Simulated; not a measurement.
# O5N2B2Sr, r2SCAN: a self-consistent calculation at fixed positions

Program: an electronic-structure code (development build), plane waves with its own PAW datasets. The cell is a crystal's, with a point defect. It was generated, and needn't be a real material.

## Input

Lengths are in Å, energies in eV and positions fractional. Keys for the starting density, mixing and convergence are left out.

```yaml
crystal:
  lattice:
    - [-0.014665, 4.768542, -0.004124]
    - [4.228843, -2.397278, 0.018511]
    - [-1.396451, 2.39288, -5.040234]
  atoms:
    - { symbol: O, position: [0.267906, 0.372457, 0.814705] }
    - { symbol: O, position: [0.732655, 0.633315, 0.179494] }
    - { symbol: "N", position: [0.199654, 0.729455, 0.322587] }
    - { symbol: "N", position: [0.794522, 0.261438, 0.679028] }
    - { symbol: O, position: [0.289459, 0.759276, 0.723096] }
    - { symbol: O, position: [0.700296, 0.233475, 0.261734] }
    - { symbol: O, position: [0.747658, 0.761966, 0.722027] }
    - { symbol: B, position: [0.439643, 0.622991, 0.753602] }
    - { symbol: B, position: [0.560887, 0.367828, 0.240197] }
    - { symbol: Sr, position: [0.006527, 0.999422, 0.99859] }
kpoints:
  mp_grid: { grid: [5, 5, 4], shift: [0.0, 0.5, 0.5] }
magnetization:
  spin_polarized: false
scf:
  occupations: { method: fermi_dirac }
  lower_state_search: "off"
hamiltonian:
  pseudopotentials: { kind: paw }
  xc: r2scan
basis:
  ecutwfc: 500
```

## Result

- Free energy: -7460.8301 eV per cell, -746.0830 eV per atom (its zero depends on the PAW datasets)
- Energy extrapolated to zero smearing: -7460.6957 eV per cell
- Valence electrons: 56
- k-points at the start of the run: 50
- Spin: not polarised

Electrons near each atom are the smooth valence density's integral over a sphere (radii in Å: O 0.95, N 1.02, B 1.15, Sr 1.40). The spheres may overlap, only waves up to 11 Å⁻¹ are summed, and the values aren't ionic charges.

| Atom | Electrons |
|---|---|
| O 1 | 6.03 |
| O 2 | 5.96 |
| N 3 | 4.03 |
| N 4 | 4.01 |
| O 5 | 5.91 |
| O 6 | 6.00 |
| O 7 | 5.96 |
| B 8 | 7.42 |
| B 9 | 5.65 |
| Sr 10 | 9.22 |

Long-wave Fourier components of the smooth valence density, as its integral over the cell times exp(-iG·r), in electrons:

| h k l | d, Å | Re | Im |
|---|---|---|---|
| 0 0 1 | 5.033 | 6.03 | 5.58 |
| 0 1 0 | 4.065 | -2.61 | 5.27 |
| 1 -1 1 | 4.015 | 0.87 | 4.70 |
| 1 0 0 | 3.992 | 1.40 | 4.88 |
| 0 1 -1 | 3.685 | 6.83 | -1.35 |
| 1 -1 0 | 3.643 | 3.08 | 0.34 |
| 1 0 1 | 3.633 | 13.2 | -0.35 |
| 0 1 1 | 2.813 | -1.29 | -1.03 |
| 1 -1 2 | 2.799 | 4.14 | -1.68 |
| 1 0 -1 | 2.788 | -4.19 | -0.35 |
| 0 0 2 | 2.516 | -17.7 | -2.09 |
| 0 1 -2 | 2.456 | 4.35 | -3.34 |
| 1 -1 -1 | 2.442 | 17.0 | -4.42 |
| 1 0 2 | 2.441 | 16.1 | -3.37 |

This state isn't known to be the ground state.
